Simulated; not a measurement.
# Hf2Si4, PBE with spin-orbit coupling: a self-consistent calculation at fixed positions

Program: an electronic-structure code (development build), plane waves with its own PAW datasets. The cell is a known structure type with other elements put in, at an estimated volume, with no exact symmetry. It was generated, and needn't be a real material.

## Input

Lengths are in Å, energies in eV and positions fractional. Keys for the starting density, mixing and convergence are left out.

```yaml
crystal:
  lattice:
    - [3.84291109, 0.02810001, -0.00378847]
    - [1.86620519, -7.30574973, 0.10567026]
    - [0.00375296, 0.05419519, -3.70403441]
  atoms:
    - { symbol: Hf, position: [0.110733, 0.799901, 0.744564] }
    - { symbol: Hf, position: [0.892818, 0.189599, 0.304557] }
    - { symbol: Si, position: [0.815234, 0.469905, 0.783613] }
    - { symbol: Si, position: [0.290686, 0.477407, 0.235142] }
    - { symbol: Si, position: [0.380565, 0.147022, 0.721851] }
    - { symbol: Si, position: [0.576043, 0.84596, 0.269096] }
kpoints:
  mp_grid: { grid: [5, 3, 5], shift: [0.0, 0.0, 0.0] }
magnetization:
  noncollinear: true
  spin_orbit: true
scf:
  occupations: { method: fermi_dirac }
hamiltonian:
  pseudopotentials: { kind: paw_fr }
  xc: pbe
basis:
  ecutwfc: 420
```

## Result

- Free energy: -34025.0196 eV per cell, -5670.8366 eV per atom (its zero depends on the PAW datasets)
- Energy extrapolated to zero smearing: -34024.9934 eV per cell
- Valence electrons: 68
- k-points at the start of the run: 38
- Spin: spinor wavefunctions, with every site's spin moment under 0.01 μB

Electrons near each atom are the smooth valence density's integral over a sphere (radii in Å: Hf 1.40, Si 1.40). The spheres may overlap, only waves up to 11 Å⁻¹ are summed, and the values aren't ionic charges.

| Atom | Electrons |
|---|---|
| Hf 1 | 24.02 |
| Hf 2 | 24.24 |
| Si 3 | 3.38 |
| Si 4 | 3.33 |
| Si 5 | 3.55 |
| Si 6 | 3.43 |

Long-wave Fourier components of the smooth valence density, as its integral over the cell times exp(-iG·r), in electrons:

| h k l | d, Å | Re | Im |
|---|---|---|---|
| 0 1 0 | 7.317 | 13.7 | -0.46 |
| 1 0 0 | 3.730 | 27.9 | -0.78 |
| 1 1 0 | 3.703 | 30.2 | 0.18 |
| 0 0 1 | 3.703 | -7.38 | 1.04 |
| 0 2 0 | 3.658 | -27.9 | -0.92 |
| 0 1 -1 | 3.344 | 28.4 | 5.90 |
| 0 1 1 | 3.265 | -34.4 | 4.50 |
| 1 -1 0 | 3.041 | -11.9 | 0.62 |
| 1 2 0 | 2.997 | -7.24 | -0.55 |
| 0 2 -1 | 2.641 | 22.9 | 5.44 |
| 1 0 1 | 2.640 | 14.5 | -1.82 |
| 1 1 -1 | 2.626 | 9.93 | 2.20 |
| 1 0 -1 | 2.616 | -23.1 | -3.82 |
| 1 1 1 | 2.611 | -19.7 | 2.43 |

This state isn't known to be the ground state.
